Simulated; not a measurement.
# Ga2Pt2Mn2, r2SCAN: a self-consistent calculation at fixed positions

Program: an electronic-structure code (development build), plane waves with its own PAW datasets. The cell is strained, with displaced atoms. It was generated, and needn't be a real material.

## Input

Lengths are in Å, energies in eV and positions fractional. Keys for the starting density, mixing and convergence are left out.

```yaml
crystal:
  lattice:
    - [4.446168, 0.027199, -0.004038]
    - [-2.199529, 3.835117, -0.002475]
    - [-0.005202, -0.006685, 5.758981]
  atoms:
    - { symbol: Ga, position: [0.360483, 0.712491, 0.724166] }
    - { symbol: Ga, position: [0.733617, 0.390471, 0.259236] }
    - { symbol: Pt, position: [0.257723, 0.568988, 0.233461] }
    - { symbol: Pt, position: [0.685375, 0.28073, 0.719834] }
    - { symbol: Mn, position: [0.989653, 0.963253, 0.973272] }
    - { symbol: Mn, position: [0.925907, 0.996621, 0.44913] }
kpoints:
  mp_grid: { grid: [5, 5, 3], shift: [0.0, 0.5, 0.5] }
magnetization:
  spin_polarized: false
scf:
  occupations: { method: fermi_dirac, width: 0.1444 }
  lower_state_search: "off"
hamiltonian:
  pseudopotentials: { kind: paw }
  xc: r2scan
basis:
  ecutwfc: 500
```

## Result

- Free energy: -40458.0083 eV per cell, -6743.0014 eV per atom (its zero depends on the PAW datasets)
- Energy extrapolated to zero smearing: -40457.6385 eV per cell
- Valence electrons: 92
- k-points at the start of the run: 38
- Spin: not polarised

Electrons near each atom are the smooth valence density's integral over a sphere (radii in Å: Ga 1.40, Pt 1.40, Mn 1.40). The spheres may overlap, only waves up to 11 Å⁻¹ are summed, and the values aren't ionic charges.

| Atom | Electrons |
|---|---|
| Ga 1 | 12.36 |
| Ga 2 | 12.79 |
| Pt 3 | 17.29 |
| Pt 4 | 17.16 |
| Mn 5 | 14.11 |
| Mn 6 | 14.43 |

Long-wave Fourier components of the smooth valence density, as the integral over the cell of the density times exp(-iG·r), in electrons:

| h k l | d, Å | Re | Im |
|---|---|---|---|
| 0 0 1 | 5.759 | -3.36 | -2.31 |
| 1 0 0 | 3.870 | 9.02 | 7.39 |
| 0 1 0 | 3.849 | -1.36 | -1.00 |
| 1 -1 0 | 3.830 | -5.22 | 7.61 |
| 1 0 -1 | 3.216 | 7.37 | 3.71 |
| 1 0 1 | 3.208 | -0.69 | -16.8 |
| 0 1 -1 | 3.203 | -0.41 | -8.01 |
| 0 1 1 | 3.196 | 0.80 | 15.5 |
| 1 -1 -1 | 3.189 | 0.32 | 2.09 |
| 1 -1 1 | 3.188 | 7.31 | -11.3 |
| 0 0 2 | 2.880 | -19.6 | 1.55 |
| 1 0 -2 | 2.313 | 27.0 | -7.49 |
| 0 1 -2 | 2.308 | 30.8 | -6.02 |
| 1 0 2 | 2.307 | 18.6 | 12.7 |

This state isn't known to be the ground state. Spin polarisation was switched off, and a magnetic state may lie much lower.
